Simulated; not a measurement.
# RuO2Ca2Cl2, r2SCAN: a self-consistent calculation at fixed positions

Program: an electronic-structure code (development build), plane waves with its own PAW datasets. The cell is a known structure type with other elements put in, at an estimated volume. It was generated, and needn't be a real material.

## Input

Lengths are in Å, energies in eV and positions fractional. Keys for the starting density, mixing and convergence are left out.

```yaml
crystal:
  lattice:
    - [0.0, 3.787458, 0.0]
    - [3.787458, 0.0, 0.0]
    - [1.893729, 1.893729, -8.436991]
  atoms:
    - { symbol: Ru, position: [0.0, 0.0, 0.0] }
    - { symbol: O, position: [0.5, 0.0, 0.0] }
    - { symbol: O, position: [0.0, 0.5, 0.0] }
    - { symbol: Ca, position: [0.4097, 0.4097, 0.1806] }
    - { symbol: Ca, position: [0.5903, 0.5903, 0.8194] }
    - { symbol: Cl, position: [0.1707, 0.1707, 0.6586] }
    - { symbol: Cl, position: [0.8293, 0.8293, 0.3414] }
kpoints:
  mp_grid: { grid: [5, 5, 2], shift: [0.0, 0.0, 0.5] }
magnetization:
  spin_polarized: false
scf:
  occupations: { method: fermi_dirac }
  lower_state_search: "off"
hamiltonian:
  pseudopotentials: { kind: paw }
  xc: r2scan
basis:
  ecutwfc: 500
```

## Result

- Free energy: -12846.5768 eV per cell, -1835.2253 eV per atom (its zero depends on the PAW datasets)
- Energy extrapolated to zero smearing: -12846.4859 eV per cell
- Valence electrons: 62
- k-points at the start of the run: 15
- Spin: not polarised

Electrons near each atom are the smooth valence density's integral over a sphere (radii in Å: Ru 1.40, O 0.95, Ca 1.40, Cl 1.28). The spheres may overlap, only waves up to 11 Å⁻¹ are summed, and the values aren't ionic charges.

| Atom | Electrons |
|---|---|
| Ru 1 | 16.22 |
| O 2 | 5.90 |
| O 3 | 5.90 |
| Ca 4 | 8.50 |
| Ca 5 | 8.50 |
| Cl 6 | 6.24 |
| Cl 7 | 6.24 |

Long-wave Fourier components of the smooth valence density, as its integral over the cell times exp(-iG·r), in electrons:

| h k l | d, Å | Re | Im |
|---|---|---|---|
| 0 0 1 | 8.437 | 27.0 | 0.00 |
| 0 0 2 | 4.218 | 9.52 | 0.00 |
| 0 1 0 | 3.696 | 4.69 | 0.00 |
| 0 1 1 | 3.696 | 4.69 | 0.00 |
| 1 0 0 | 3.696 | 4.69 | 0.00 |
| 1 0 1 | 3.696 | 4.69 | 0.00 |
| 0 1 2 | 3.142 | 3.93 | 0.00 |
| 0 1 -1 | 3.142 | 3.93 | 0.00 |
| 1 0 2 | 3.142 | 3.93 | 0.00 |
| 1 0 -1 | 3.142 | 3.93 | 0.00 |
| 0 0 3 | 2.812 | 13.5 | 0.00 |
| 1 1 1 | 2.678 | 16.4 | 0.00 |
| 1 -1 0 | 2.678 | 16.4 | 0.00 |
| 1 1 0 | 2.553 | 1.54 | 0.00 |

This state isn't known to be the ground state.
